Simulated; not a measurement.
# Pt4Ce2, r2SCAN +U: a self-consistent calculation at fixed positions

Program: an electronic-structure code (development build), plane waves with its own PAW datasets. The cell is a known structure type with other elements put in, at an estimated volume. It was generated, and needn't be a real material.

## Input

Lengths are in Å, energies in eV and positions fractional. Keys for the starting density, mixing and convergence are left out.

```yaml
crystal:
  lattice:
    - [0.0, 3.95922924, 3.95922924]
    - [3.95922924, 0.0, 3.95922924]
    - [3.95922924, 3.95922924, 0.0]
  atoms:
    - { symbol: Pt, position: [0.625, 0.625, 0.625] }
    - { symbol: Pt, position: [0.125, 0.625, 0.625] }
    - { symbol: Pt, position: [0.625, 0.625, 0.125] }
    - { symbol: Pt, position: [0.625, 0.125, 0.625] }
    - { symbol: Ce, position: [0.0, 0.0, 0.0] }
    - { symbol: Ce, position: [0.25, 0.25, 0.25] }
kpoints:
  mp_grid: { grid: [4, 4, 4], shift: [0.0, 0.0, 0.0] }
magnetization:
  spin_polarized: true
scf:
  occupations: { method: fermi_dirac }
hamiltonian:
  pseudopotentials: { kind: paw }
  xc: r2scan
  hubbard:
    projectors: all-electron-ortho-atomic
    sites: [{ species: Ce, l: f, u_eff: 5.56 }]
basis:
  ecutwfc: 500
```

## Result

- Free energy: -63332.2136 eV per cell, -10555.3689 eV per atom (its zero depends on the PAW datasets)
- Energy extrapolated to zero smearing: -63332.1476 eV per cell
- Valence electrons: 96
- k-points at the start of the run: 8
- Spin: collinear
- Total spin moment of the cell: about 2.2 μB

Electrons near each atom are the smooth valence density's integral over a sphere (radii in Å: Pt 1.40, Ce 1.40). The spheres may overlap, only waves up to 11 Å⁻¹ are summed, and the values aren't ionic charges. The spin moments are the program's own, from other spheres that don't overlap.

| Atom | Electrons | Spin moment, μB |
|---|---|---|
| Pt 1 | 17.01 | -0.02 |
| Pt 2 | 17.01 | -0.02 |
| Pt 3 | 17.01 | -0.02 |
| Pt 4 | 17.01 | -0.02 |
| Ce 5 | 9.29 | 1.06 |
| Ce 6 | 9.29 | 1.06 |

Long-wave Fourier components of the smooth valence density, as its integral over the cell times exp(-iG·r), in electrons:

| h k l | d, Å | Re | Im |
|---|---|---|---|
| 0 0 1 | 4.572 | -12.8 | 12.8 |
| 0 1 0 | 4.572 | -12.8 | 12.8 |
| 1 0 0 | 4.572 | -12.8 | 12.8 |
| 1 1 1 | 4.572 | -12.8 | -12.8 |
| 0 1 -1 | 2.800 | 7.88 | 0.00 |
| 1 0 -1 | 2.800 | 7.88 | 0.00 |
| 1 1 2 | 2.800 | 7.88 | 0.00 |
| 1 -1 0 | 2.800 | 7.88 | 0.00 |
| 1 2 1 | 2.800 | 7.88 | 0.00 |
| 2 1 1 | 2.800 | 7.88 | 0.00 |
| 0 1 2 | 2.388 | 14.7 | 14.7 |
| 0 2 1 | 2.388 | 14.7 | 14.7 |
| 1 0 2 | 2.388 | 14.7 | 14.7 |
| 1 1 -1 | 2.388 | 14.7 | -14.7 |

This state isn't known to be the ground state. An open f shell has many self-consistent states, and a run often ends in a higher one.
